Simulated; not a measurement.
# YTaBa2O6, r2SCAN: a self-consistent calculation at fixed positions

Program: an electronic-structure code (development build), plane waves with its own PAW datasets. The cell matches entry 7117503 of the Crystallography Open Database, at 0.987 times its volume per atom.

## Input

Lengths are in Å, energies in eV and positions fractional. Keys for the starting density, mixing and convergence are left out.

```yaml
crystal:
  lattice:
    - [0.0, 4.19523526, 4.19523526]
    - [4.19523526, 0.0, 4.19523526]
    - [4.19523526, 4.19523526, 0.0]
  atoms:
    - { symbol: "Y", position: [0.0, 0.0, 0.0] }
    - { symbol: Ta, position: [0.5, 0.5, 0.5] }
    - { symbol: Ba, position: [0.25, 0.25, 0.25] }
    - { symbol: Ba, position: [0.75, 0.75, 0.75] }
    - { symbol: O, position: [0.74, 0.26, 0.26] }
    - { symbol: O, position: [0.26, 0.74, 0.26] }
    - { symbol: O, position: [0.26, 0.74, 0.74] }
    - { symbol: O, position: [0.74, 0.26, 0.74] }
    - { symbol: O, position: [0.26, 0.26, 0.74] }
    - { symbol: O, position: [0.74, 0.74, 0.26] }
kpoints:
  mp_grid: { grid: [4, 4, 4], shift: [0.0, 0.0, 0.0] }
magnetization:
  spin_polarized: false
scf:
  occupations: { method: fermi_dirac }
  lower_state_search: "off"
hamiltonian:
  pseudopotentials: { kind: paw }
  xc: r2scan
basis:
  ecutwfc: 500
```

## Result

- Free energy: -29163.4765 eV per cell, -2916.3477 eV per atom (its zero depends on the PAW datasets)
- Energy extrapolated to zero smearing: -29163.4765 eV per cell
- Valence electrons: 80
- k-points at the start of the run: 8
- Spin: not polarised

Electrons near each atom are the smooth valence density's integral over a sphere (radii in Å: Y 1.40, Ta 1.40, Ba 1.40, O 0.95). The spheres may overlap, only waves up to 11 Å⁻¹ are summed, and the values aren't ionic charges.

| Atom | Electrons |
|---|---|
| Y 1 | 9.31 |
| Ta 2 | 11.72 |
| Ba 3 | 7.36 |
| Ba 4 | 7.36 |
| O 5 | 5.77 |
| O 6 | 5.77 |
| O 7 | 5.77 |
| O 8 | 5.77 |
| O 9 | 5.77 |
| O 10 | 5.77 |

Long-wave Fourier components of the smooth valence density, as its integral over the cell times exp(-iG·r), in electrons:

| h k l | d, Å | Re | Im |
|---|---|---|---|
| 0 0 1 | 4.844 | -3.65 | 0.00 |
| 0 1 0 | 4.844 | -3.65 | 0.00 |
| 1 0 0 | 4.844 | -3.65 | 0.00 |
| 1 1 1 | 4.844 | -3.65 | 0.00 |
| 0 1 1 | 4.195 | 15.6 | 0.00 |
| 1 0 1 | 4.195 | 15.6 | 0.00 |
| 1 1 0 | 4.195 | 15.6 | 0.00 |
| 0 1 -1 | 2.966 | 9.28 | 0.00 |
| 1 0 -1 | 2.966 | 9.28 | 0.00 |
| 1 1 2 | 2.966 | 9.28 | 0.00 |
| 1 2 1 | 2.966 | 9.28 | 0.00 |
| 1 -1 0 | 2.966 | 9.28 | 0.00 |
| 2 1 1 | 2.966 | 9.28 | 0.00 |
| 0 1 2 | 2.530 | -0.37 | 0.00 |

This state isn't known to be the ground state.
